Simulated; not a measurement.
# O8S2Cd2, a composed functional: a self-consistent calculation at fixed positions

Program: an electronic-structure code (development build), plane waves with its own PAW datasets. The cell is a slab in vacuum. It was generated, and needn't be a real material.

## Input

Lengths are in Å, energies in eV and positions fractional. Keys for the starting density, mixing and convergence are left out.

```yaml
crystal:
  lattice:
    - [6.424614, 0.0, 0.0]
    - [0.088646, -4.542583, 0.0]
    - [0.0, 0.0, 15.771556]
  atoms:
    - { symbol: O, position: [0.984058, 0.65525, 0.249975] }
    - { symbol: O, position: [0.494691, 0.173243, 0.04174] }
    - { symbol: S, position: [0.991026, 0.736056, 0.047423] }
    - { symbol: S, position: [0.478725, 0.229596, 0.24327] }
    - { symbol: O, position: [0.995668, 0.046967, 0.059466] }
    - { symbol: O, position: [0.485215, 0.543586, 0.23344] }
    - { symbol: Cd, position: [0.990791, 0.246438, 0.188357] }
    - { symbol: Cd, position: [0.486708, 0.744942, 0.103707] }
    - { symbol: O, position: [0.173905, 0.599151, 0.089674] }
    - { symbol: O, position: [0.813902, 0.597851, 0.087228] }
    - { symbol: O, position: [0.670535, 0.094514, 0.203277] }
    - { symbol: O, position: [0.308133, 0.096225, 0.202745] }
kpoints:
  mp_grid: { grid: [3, 4, 1], shift: [0.0, 0.5, 0.0] }
magnetization:
  spin_polarized: false
scf:
  occupations: { method: fermi_dirac }
  lower_state_search: "off"
hamiltonian:
  pseudopotentials: { kind: paw }
  xc:
    exchange: { pbe: { weight: 1.0, kappa: 0.723, mu: 0.1693 } }
    correlation: lda
basis:
  ecutwfc: 420
```

## Result

- Free energy: -22904.2286 eV per cell, -1908.6857 eV per atom (its zero depends on the PAW datasets)
- Energy extrapolated to zero smearing: -22904.0149 eV per cell
- Valence electrons: 100
- k-points at the start of the run: 6
- Spin: not polarised

Electrons near each atom are the smooth valence density's integral over a sphere (radii in Å: O 0.95, S 1.32, Cd 1.40). The spheres may overlap, only waves up to 11 Å⁻¹ are summed, and the values aren't ionic charges.

| Atom | Electrons |
|---|---|
| O 1 | 5.34 |
| O 2 | 5.32 |
| S 3 | 9.20 |
| S 4 | 9.22 |
| O 5 | 5.99 |
| O 6 | 5.97 |
| Cd 7 | 18.78 |
| Cd 8 | 18.72 |
| O 9 | 5.95 |
| O 10 | 5.96 |
| O 11 | 5.89 |
| O 12 | 6.04 |

Long-wave Fourier components of the smooth valence density, as its integral over the cell times exp(-iG·r), in electrons:

| h k l | d, Å | Re | Im |
|---|---|---|---|
| 0 0 1 | 15.772 | 54.2 | -70.7 |
| 0 0 2 | 7.886 | -15.9 | -58.9 |
| 1 0 0 | 6.423 | 0.15 | -0.92 |
| 1 0 1 | 5.949 | -2.00 | -1.77 |
| 1 0 -1 | 5.949 | -0.68 | 0.62 |
| 0 0 3 | 5.257 | -24.8 | -10.2 |
| 1 0 2 | 4.980 | -4.95 | 1.01 |
| 1 0 -2 | 4.980 | -3.35 | -1.04 |
| 0 1 0 | 4.543 | -0.45 | -0.22 |
| 0 1 1 | 4.365 | -4.82 | 8.95 |
| 0 1 -1 | 4.365 | 7.25 | 6.24 |
| 1 0 3 | 4.068 | -3.60 | 7.29 |
| 1 0 -3 | 4.068 | -2.17 | -6.54 |
| 0 0 4 | 3.943 | 2.03 | -1.14 |

This state isn't known to be the ground state.
